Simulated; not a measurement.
# La2SnMgO6, a composed functional: a self-consistent calculation at fixed positions

Program: an electronic-structure code (development build), plane waves with its own PAW datasets. The cell is a known structure type with other elements put in, then strained and with its atoms displaced. It was generated, and needn't be a real material.

## Input

Lengths are in Å, energies in eV and positions fractional. Keys for the starting density, mixing and convergence are left out.

```yaml
crystal:
  lattice:
    - [2.777303, 1.565775, 4.483292]
    - [-2.819445, 1.585707, 4.502295]
    - [-0.003809, -3.195771, 4.508655]
  atoms:
    - { symbol: La, position: [0.751036, 0.747307, 0.747074] }
    - { symbol: Sn, position: [0.518626, 0.516338, 0.498356] }
    - { symbol: Mg, position: [0.996099, 0.00445, 0.996518] }
    - { symbol: O, position: [0.698272, 0.247173, 0.79005] }
    - { symbol: O, position: [0.783998, 0.678298, 0.267802] }
    - { symbol: O, position: [0.259458, 0.8095, 0.667444] }
    - { symbol: O, position: [0.200061, 0.327532, 0.748718] }
    - { symbol: O, position: [0.752949, 0.202608, 0.318079] }
    - { symbol: O, position: [0.31372, 0.733808, 0.211513] }
    - { symbol: La, position: [0.262351, 0.232218, 0.25844] }
kpoints:
  mp_grid: { grid: [4, 4, 4], shift: [0.0, 0.0, 0.0] }
magnetization:
  spin_polarized: false
scf:
  occupations: { method: fermi_dirac }
  lower_state_search: "off"
hamiltonian:
  pseudopotentials: { kind: paw }
  xc: { exchange: r2scan, correlation: pbe }
basis:
  ecutwfc: 500
```

## Result

- Free energy: -23916.9874 eV per cell, -2391.6987 eV per atom (its zero depends on the PAW datasets)
- Energy extrapolated to zero smearing: -23916.9874 eV per cell
- Valence electrons: 82
- k-points at the start of the run: 36
- Spin: not polarised

Electrons near each atom are the smooth valence density's integral over a sphere (radii in Å: La 1.40, Sn 1.40, Mg 1.40, O 0.95). The spheres may overlap, only waves up to 11 Å⁻¹ are summed, and the values aren't ionic charges.

| Atom | Electrons |
|---|---|
| La 1 | 8.14 |
| Sn 2 | 14.45 |
| Mg 3 | 9.77 |
| O 4 | 5.88 |
| O 5 | 6.03 |
| O 6 | 5.91 |
| O 7 | 5.82 |
| O 8 | 5.83 |
| O 9 | 5.83 |
| La 10 | 8.15 |

Long-wave Fourier components of the smooth valence density, as its integral over the cell times exp(-iG·r), in electrons:

| h k l | d, Å | Re | Im |
|---|---|---|---|
| 0 1 0 | 4.562 | -3.35 | 0.77 |
| 1 0 0 | 4.520 | -3.86 | 1.72 |
| 0 0 1 | 4.508 | -5.64 | -0.14 |
| 1 1 1 | 4.498 | -5.32 | 2.29 |
| 0 1 1 | 3.935 | 15.3 | -1.71 |
| 1 0 1 | 3.929 | 15.0 | 0.50 |
| 1 1 0 | 3.884 | 15.3 | -3.25 |
| 1 -1 0 | 2.798 | 11.6 | 0.75 |
| 0 1 -1 | 2.774 | 11.2 | -1.97 |
| 1 2 1 | 2.771 | 14.1 | -0.39 |
| 1 1 2 | 2.763 | 14.0 | -2.15 |
| 1 0 -1 | 2.757 | 12.2 | -1.56 |
| 2 1 1 | 2.751 | 12.9 | -3.08 |
| 0 2 1 | 2.383 | -10.3 | 1.32 |

This state isn't known to be the ground state.
